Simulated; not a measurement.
# Pt2LaRe3, a composed functional: a self-consistent calculation at fixed positions

Program: an electronic-structure code (development build), plane waves with its own PAW datasets. The cell is a known structure type with other elements put in, at an estimated volume. It was generated, and needn't be a real material.

## Input

Lengths are in Å, energies in eV and positions fractional. Keys for the starting density, mixing and convergence are left out.

```yaml
crystal:
  lattice:
    - [5.59513327, 0.0, 0.0]
    - [-2.79756663, 4.84553104, 0.0]
    - [0.0, 0.0, 4.29341871]
  atoms:
    - { symbol: Pt, position: [0.3333, 0.6667, 0.0] }
    - { symbol: Pt, position: [0.6666, 0.3333, 0.0] }
    - { symbol: La, position: [0.0, 0.0, 0.0] }
    - { symbol: Re, position: [0.5, 0.0, 0.5] }
    - { symbol: Re, position: [0.5, 0.5, 0.5] }
    - { symbol: Re, position: [0.0, 0.5, 0.5] }
kpoints:
  mp_grid: { grid: [4, 4, 4], shift: [0.0, 0.0, 0.5] }
magnetization:
  spin_polarized: false
scf:
  occupations: { method: gaussian, width: 0.1029 }
  lower_state_search: "off"
hamiltonian:
  pseudopotentials: { kind: paw }
  xc: { exchange: slater, correlation: lda }
basis:
  ecutwfc: 420
```

## Result

- Free energy: -62388.6055 eV per cell, -10398.1009 eV per atom (its zero depends on the PAW datasets)
- Energy extrapolated to zero smearing: -62388.5761 eV per cell
- Valence electrons: 92
- k-points at the start of the run: 14
- Spin: not polarised

Electrons near each atom are the smooth valence density's integral over a sphere (radii in Å: Pt 1.40, La 1.40, Re 1.40). The spheres may overlap, only waves up to 11 Å⁻¹ are summed, and the values aren't ionic charges.

| Atom | Electrons |
|---|---|
| Pt 1 | 17.21 |
| Pt 2 | 17.21 |
| La 3 | 8.20 |
| Re 4 | 13.63 |
| Re 5 | 13.63 |
| Re 6 | 13.63 |

Long-wave Fourier components of the smooth valence density, as its integral over the cell times exp(-iG·r), in electrons:

| h k l | d, Å | Re | Im |
|---|---|---|---|
| 0 1 0 | 4.846 | -19.2 | 0.00 |
| 1 0 0 | 4.846 | -19.2 | 0.00 |
| 1 -1 0 | 4.846 | -19.2 | 0.00 |
| 0 0 1 | 4.293 | 1.34 | 0.00 |
| 0 1 1 | 3.213 | 1.73 | 0.00 |
| 0 1 -1 | 3.213 | 1.73 | 0.00 |
| 1 0 1 | 3.213 | 1.73 | 0.00 |
| 1 0 -1 | 3.213 | 1.73 | 0.00 |
| 1 -1 1 | 3.213 | 1.73 | 0.00 |
| 1 -1 -1 | 3.213 | 1.73 | 0.00 |
| 1 1 0 | 2.798 | 16.1 | 0.01 |
| 1 -2 0 | 2.798 | 16.1 | 0.01 |
| 2 -1 0 | 2.798 | 16.1 | 0.01 |
| 0 2 0 | 2.423 | 12.6 | 0.00 |

This state isn't known to be the ground state.
